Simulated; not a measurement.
# Sb2Ir2Na2, r2SCAN: a self-consistent calculation at fixed positions

Program: an electronic-structure code (development build), plane waves with its own PAW datasets. The cell is a known structure type with other elements put in, then strained and with its atoms displaced. It was generated, and needn't be a real material.

## Input

Lengths are in Å, energies in eV and positions fractional. Keys for the starting density, mixing and convergence are left out.

```yaml
crystal:
  lattice:
    - [4.106696, -0.03117, -0.033393]
    - [-2.080342, 3.670047, 0.039815]
    - [-0.075102, 0.060038, 9.561749]
  atoms:
    - { symbol: Sb, position: [0.318582, 0.636015, 0.251266] }
    - { symbol: Sb, position: [0.664598, 0.319769, 0.743017] }
    - { symbol: Ir, position: [0.342966, 0.69157, 0.748691] }
    - { symbol: Ir, position: [0.670614, 0.350724, 0.247519] }
    - { symbol: Na, position: [0.007977, 0.039087, 0.998652] }
    - { symbol: Na, position: [0.982898, 0.016314, 0.490849] }
kpoints:
  mp_grid: { grid: [5, 5, 2], shift: [0.0, 0.5, 0.5] }
magnetization:
  spin_polarized: false
scf:
  occupations: { method: fermi_dirac, width: 0.0176 }
  lower_state_search: "off"
hamiltonian:
  pseudopotentials: { kind: paw }
  xc: r2scan
basis:
  ecutwfc: 500
```

## Result

- Free energy: -39871.6190 eV per cell, -6645.2698 eV per atom (its zero depends on the PAW datasets)
- Energy extrapolated to zero smearing: -39871.6159 eV per cell
- Valence electrons: 82
- k-points at the start of the run: 25
- Spin: not polarised

Electrons near each atom are the smooth valence density's integral over a sphere (radii in Å: Sb 1.40, Ir 1.40, Na 1.40). The spheres may overlap, only waves up to 11 Å⁻¹ are summed, and the values aren't ionic charges.

| Atom | Electrons |
|---|---|
| Sb 1 | 13.68 |
| Sb 2 | 13.62 |
| Ir 3 | 16.34 |
| Ir 4 | 16.38 |
| Na 5 | 8.23 |
| Na 6 | 8.24 |

Long-wave Fourier components of the smooth valence density, as its integral over the cell times exp(-iG·r), in electrons:

| h k l | d, Å | Re | Im |
|---|---|---|---|
| 0 0 1 | 9.560 | -0.59 | -0.43 |
| 0 0 2 | 4.780 | -35.6 | -0.48 |
| 0 1 0 | 3.654 | -8.27 | -2.46 |
| 1 -1 0 | 3.603 | -7.71 | 2.63 |
| 1 0 0 | 3.557 | -7.16 | 0.45 |
| 0 1 1 | 3.427 | -3.45 | 3.74 |
| 0 1 -1 | 3.399 | 3.41 | -5.47 |
| 1 -1 -1 | 3.394 | 2.61 | 3.53 |
| 1 -1 1 | 3.349 | -1.97 | -3.59 |
| 1 0 -1 | 3.342 | -1.79 | 0.91 |
| 1 0 1 | 3.326 | 2.29 | -3.21 |
| 0 0 3 | 3.187 | 1.33 | -0.92 |
| 0 1 2 | 2.921 | 30.7 | -0.93 |
| 1 -1 -2 | 2.905 | 31.9 | 1.35 |

This state isn't known to be the ground state.
